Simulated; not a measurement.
# Ta2S4, a composed functional: a self-consistent calculation at fixed positions

Program: an electronic-structure code (development build), plane waves with its own PAW datasets. The cell is a known structure type with other elements put in, at an estimated volume, with no exact symmetry. It was generated, and needn't be a real material.

## Input

Lengths are in Å, energies in eV and positions fractional. Keys for the starting density, mixing and convergence are left out.

```yaml
crystal:
  lattice:
    - [3.10968617, 0.05032136, 0.10380669]
    - [-1.51126254, 2.71217028, -0.0641329]
    - [0.37892362, -0.0515476, 12.48236549]
  atoms:
    - { symbol: Ta, position: [0.010515, 0.997914, 0.250142] }
    - { symbol: Ta, position: [0.980283, 0.003589, 0.749536] }
    - { symbol: S, position: [0.332951, 0.666047, 0.116303] }
    - { symbol: S, position: [0.653304, 0.324637, 0.623184] }
    - { symbol: S, position: [0.334825, 0.670164, 0.381382] }
    - { symbol: S, position: [0.660564, 0.342456, 0.878229] }
kpoints:
  mp_grid: { grid: [7, 7, 2], shift: [0.5, 0.5, 0.0] }
magnetization:
  spin_polarized: false
scf:
  occupations: { method: fermi_dirac }
  lower_state_search: "off"
hamiltonian:
  pseudopotentials: { kind: paw }
  xc: { exchange: slater, correlation: vwn5 }
basis:
  ecutwfc: 420
```

## Result

- Free energy: -22851.8381 eV per cell, -3808.6397 eV per atom (its zero depends on the PAW datasets)
- Energy extrapolated to zero smearing: -22851.7659 eV per cell
- Valence electrons: 50
- k-points at the start of the run: 50
- Spin: not polarised

Electrons near each atom are the smooth valence density's integral over a sphere (radii in Å: Ta 1.40, S 1.32). The spheres may overlap, only waves up to 11 Å⁻¹ are summed, and the values aren't ionic charges.

| Atom | Electrons |
|---|---|
| Ta 1 | 11.58 |
| Ta 2 | 11.72 |
| S 3 | 5.47 |
| S 4 | 5.57 |
| S 5 | 5.49 |
| S 6 | 5.55 |

Long-wave Fourier components of the smooth valence density, as its integral over the cell times exp(-iG·r), in electrons:

| h k l | d, Å | Re | Im |
|---|---|---|---|
| 0 0 1 | 12.462 | 0.04 | 0.26 |
| 0 0 2 | 6.231 | -20.4 | -0.03 |
| 0 0 3 | 4.154 | 0.31 | -0.48 |
| 0 0 4 | 3.116 | 2.69 | -0.01 |
| 1 0 0 | 2.738 | 7.05 | 0.22 |
| 0 1 0 | 2.736 | 7.38 | -0.05 |
| 1 0 1 | 2.704 | -6.13 | -0.20 |
| 0 1 -1 | 2.678 | -5.50 | 0.14 |
| 0 1 1 | 2.667 | 5.02 | 0.01 |
| 1 -1 0 | 2.663 | 7.28 | 0.23 |
| 1 0 -1 | 2.646 | 5.94 | 0.24 |
| 1 -1 1 | 2.636 | 3.74 | 0.06 |
| 1 -1 -1 | 2.573 | -3.39 | -0.11 |
| 1 0 2 | 2.556 | -10.9 | -0.49 |

This state isn't known to be the ground state.
